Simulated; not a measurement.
# PClN2, a composed functional: a self-consistent calculation at fixed positions

Program: an electronic-structure code (development build), plane waves with its own PAW datasets. The cell is a known structure type with other elements put in, then strained and with its atoms displaced. It was generated, and needn't be a real material.

## Input

Lengths are in Å, energies in eV and positions fractional. Keys for the starting density, mixing and convergence are left out.

```yaml
crystal:
  lattice:
    - [1.778144, 3.123403, 0.034716]
    - [-1.825069, 3.150495, 0.050633]
    - [-1.835446, 1.139741, 5.810737]
  atoms:
    - { symbol: P, position: [0.508118, 0.005221, 0.499659] }
    - { symbol: Cl, position: [0.971005, 0.040591, 0.00092] }
    - { symbol: "N", position: [0.237505, 0.508584, 0.748547] }
    - { symbol: "N", position: [0.773746, 0.498465, 0.281535] }
kpoints:
  mp_grid: { grid: [6, 6, 3], shift: [0.5, 0.5, 0.0] }
magnetization:
  spin_polarized: false
scf:
  occupations: { method: methfessel_paxton, width: 0.0184 }
  lower_state_search: "off"
hamiltonian:
  pseudopotentials: { kind: paw }
  xc:
    exchange: { pbe: { weight: 1.0, kappa: 1.098, mu: 0.2382 } }
    correlation: { pbe: { weight: 1.0, beta: 0.0743 } }
basis:
  ecutwfc: 420
```

## Result

- Free energy: -2607.5367 eV per cell, -651.8842 eV per atom (its zero depends on the PAW datasets)
- Energy extrapolated to zero smearing: -2607.5367 eV per cell
- Valence electrons: 22
- k-points at the start of the run: 54
- Spin: not polarised

Electrons near each atom are the smooth valence density's integral over a sphere (radii in Å: P 1.39, Cl 1.28, N 1.02). The spheres may overlap, only waves up to 11 Å⁻¹ are summed, and the values aren't ionic charges.

| Atom | Electrons |
|---|---|
| P 1 | 3.76 |
| Cl 2 | 5.91 |
| N 3 | 4.19 |
| N 4 | 4.23 |

Long-wave Fourier components of the smooth valence density, as its integral over the cell times exp(-iG·r), in electrons:

| h k l | d, Å | Re | Im |
|---|---|---|---|
| 0 0 1 | 5.787 | 1.24 | 0.04 |
| 0 1 1 | 3.106 | 2.22 | -0.88 |
| 1 1 0 | 3.071 | 1.34 | -0.10 |
| 1 0 0 | 3.059 | 2.54 | 0.70 |
| 1 1 1 | 2.975 | -1.33 | 0.55 |
| 0 1 0 | 2.936 | -1.64 | -0.73 |
| 1 0 -1 | 2.917 | -1.60 | 0.16 |
| 0 0 2 | 2.893 | -1.31 | 1.10 |
| 0 1 2 | 2.572 | 8.82 | -1.86 |
| 1 0 1 | 2.532 | 8.71 | -0.29 |
| 1 1 -1 | 2.509 | 8.79 | -0.05 |
| 1 1 2 | 2.360 | 2.82 | -0.46 |
| 1 0 -2 | 2.307 | 1.81 | 0.49 |
| 0 1 -1 | 2.306 | 2.00 | -0.46 |

This state isn't known to be the ground state.
